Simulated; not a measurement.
# CrK15F16, PBE: a self-consistent calculation at fixed positions

Program: an electronic-structure code (development build), plane waves with its own PAW datasets. The cell is a crystal's, with a point defect. It was generated, and needn't be a real material.

## Input

Lengths are in Å, energies in eV and positions fractional. Keys for the starting density, mixing and convergence are left out.

```yaml
crystal:
  lattice:
    - [-5.30646512, 5.30646512, 5.30646512]
    - [5.30646512, -5.30646512, 5.30646512]
    - [5.30646512, 5.30646512, -5.30646512]
  atoms:
    - { symbol: Cr, position: [0.0, 0.0, 0.0], spin: 3.0 }
    - { symbol: K, position: [0.0, 0.25, 0.75] }
    - { symbol: K, position: [0.0, 0.5, 0.5] }
    - { symbol: K, position: [0.0, 0.75, 0.25] }
    - { symbol: K, position: [0.25, 0.0, 0.75] }
    - { symbol: K, position: [0.25, 0.25, 0.5] }
    - { symbol: K, position: [0.25, 0.5, 0.25] }
    - { symbol: K, position: [0.25, 0.75, 0.0] }
    - { symbol: K, position: [0.5, 0.0, 0.5] }
    - { symbol: K, position: [0.5, 0.25, 0.25] }
    - { symbol: K, position: [0.5, 0.5, 0.0] }
    - { symbol: K, position: [0.5, 0.75, 0.75] }
    - { symbol: K, position: [0.75, 0.0, 0.25] }
    - { symbol: K, position: [0.75, 0.25, 0.0] }
    - { symbol: K, position: [0.75, 0.5, 0.75] }
    - { symbol: K, position: [0.75, 0.75, 0.5] }
    - { symbol: F, position: [0.5, 0.5, 0.5] }
    - { symbol: F, position: [0.5, 0.75, 0.25] }
    - { symbol: F, position: [0.5, 0.0, 0.0] }
    - { symbol: F, position: [0.5, 0.25, 0.75] }
    - { symbol: F, position: [0.75, 0.5, 0.25] }
    - { symbol: F, position: [0.745316088, 0.745316088, 0.0] }
    - { symbol: F, position: [0.745316088, 0.0, 0.745316088] }
    - { symbol: F, position: [0.75, 0.25, 0.5] }
    - { symbol: F, position: [0.0, 0.5, 0.0] }
    - { symbol: F, position: [0.0, 0.745316088, 0.745316088] }
    - { symbol: F, position: [0.0, 0.0, 0.5] }
    - { symbol: F, position: [0.0, 0.254683912, 0.254683912] }
    - { symbol: F, position: [0.25, 0.5, 0.75] }
    - { symbol: F, position: [0.25, 0.75, 0.5] }
    - { symbol: F, position: [0.254683912, 0.0, 0.254683912] }
    - { symbol: F, position: [0.254683912, 0.254683912, 0.0] }
kpoints:
  mp_grid: { grid: [3, 3, 3], shift: [0.5, 0.5, 0.5] }
magnetization:
  spin_polarized: true
scf:
  occupations: { method: gaussian, width: 0.0171 }
hamiltonian:
  pseudopotentials: { kind: paw }
  xc: pbe
basis:
  ecutwfc: 420
total_charge: 2
```

## Result

- Free energy: -39421.7259 eV per cell, -1231.9289 eV per atom (its zero depends on the PAW datasets)
- Energy extrapolated to zero smearing: -39421.7205 eV per cell
- Valence electrons: 259
- k-points at the start of the run: 4
- Spin: collinear

Electrons near each atom are the smooth valence density's integral over a sphere (radii in Å: Cr 1.40, K 1.40, F 0.96). The spheres may overlap, only waves up to 11 Å⁻¹ are summed, and the values aren't ionic charges. The spin moments are the program's own, from other spheres that don't overlap.

| Atom | Electrons | Spin moment, μB |
|---|---|---|
| Cr 1 | 12.22 | 3.66 |
| K 2 | 7.87 | 0.00 |
| K 3 | 7.87 | 0.00 |
| K 4 | 7.87 | 0.00 |
| K 5 | 7.87 | 0.00 |
| K 6 | 7.87 | 0.00 |
| K 7 | 7.87 | 0.00 |
| K 8 | 7.87 | 0.00 |
| K 9 | 7.87 | 0.00 |
| K 10 | 7.87 | 0.00 |
| K 11 | 7.87 | 0.00 |
| K 12 | 7.87 | 0.00 |
| K 13 | 7.87 | 0.00 |
| K 14 | 7.87 | 0.00 |
| K 15 | 7.87 | 0.00 |
| K 16 | 7.87 | 0.00 |
| F 17 | 6.67 | -0.06 |
| F 18 | 6.66 | -0.07 |
| F 19 | 6.67 | -0.06 |
| F 20 | 6.66 | -0.07 |
| F 21 | 6.66 | -0.07 |
| F 22 | 6.63 | -0.06 |
| F 23 | 6.63 | -0.06 |
| F 24 | 6.66 | -0.07 |
| F 25 | 6.67 | -0.06 |
| F 26 | 6.63 | -0.06 |
| F 27 | 6.67 | -0.06 |
| F 28 | 6.63 | -0.06 |
| F 29 | 6.66 | -0.07 |
| F 30 | 6.66 | -0.07 |
| F 31 | 6.63 | -0.06 |
| F 32 | 6.63 | -0.06 |

Long-wave Fourier components of the smooth valence density, as its integral over the cell times exp(-iG·r), in electrons:

| h k l | d, Å | Re | Im |
|---|---|---|---|
| 0 0 1 | 7.505 | 3.73 | 0.00 |
| 0 1 0 | 7.505 | 3.73 | 0.00 |
| 0 1 -1 | 7.505 | 3.73 | 0.00 |
| 1 0 0 | 7.505 | 3.73 | 0.00 |
| 1 0 -1 | 7.505 | 3.73 | 0.00 |
| 1 -1 0 | 7.505 | 3.73 | 0.00 |
| 1 1 -1 | 5.306 | 4.29 | 0.00 |
| 1 -1 1 | 5.306 | 4.29 | 0.00 |
| 1 -1 -1 | 5.306 | 4.29 | 0.00 |
| 0 1 1 | 4.333 | 3.74 | 0.00 |
| 0 1 -2 | 4.333 | 3.74 | 0.00 |
| 0 2 -1 | 4.333 | 3.74 | 0.00 |
| 1 0 1 | 4.333 | 3.74 | 0.00 |
| 1 0 -2 | 4.333 | 3.74 | 0.00 |

This state isn't known to be the ground state.
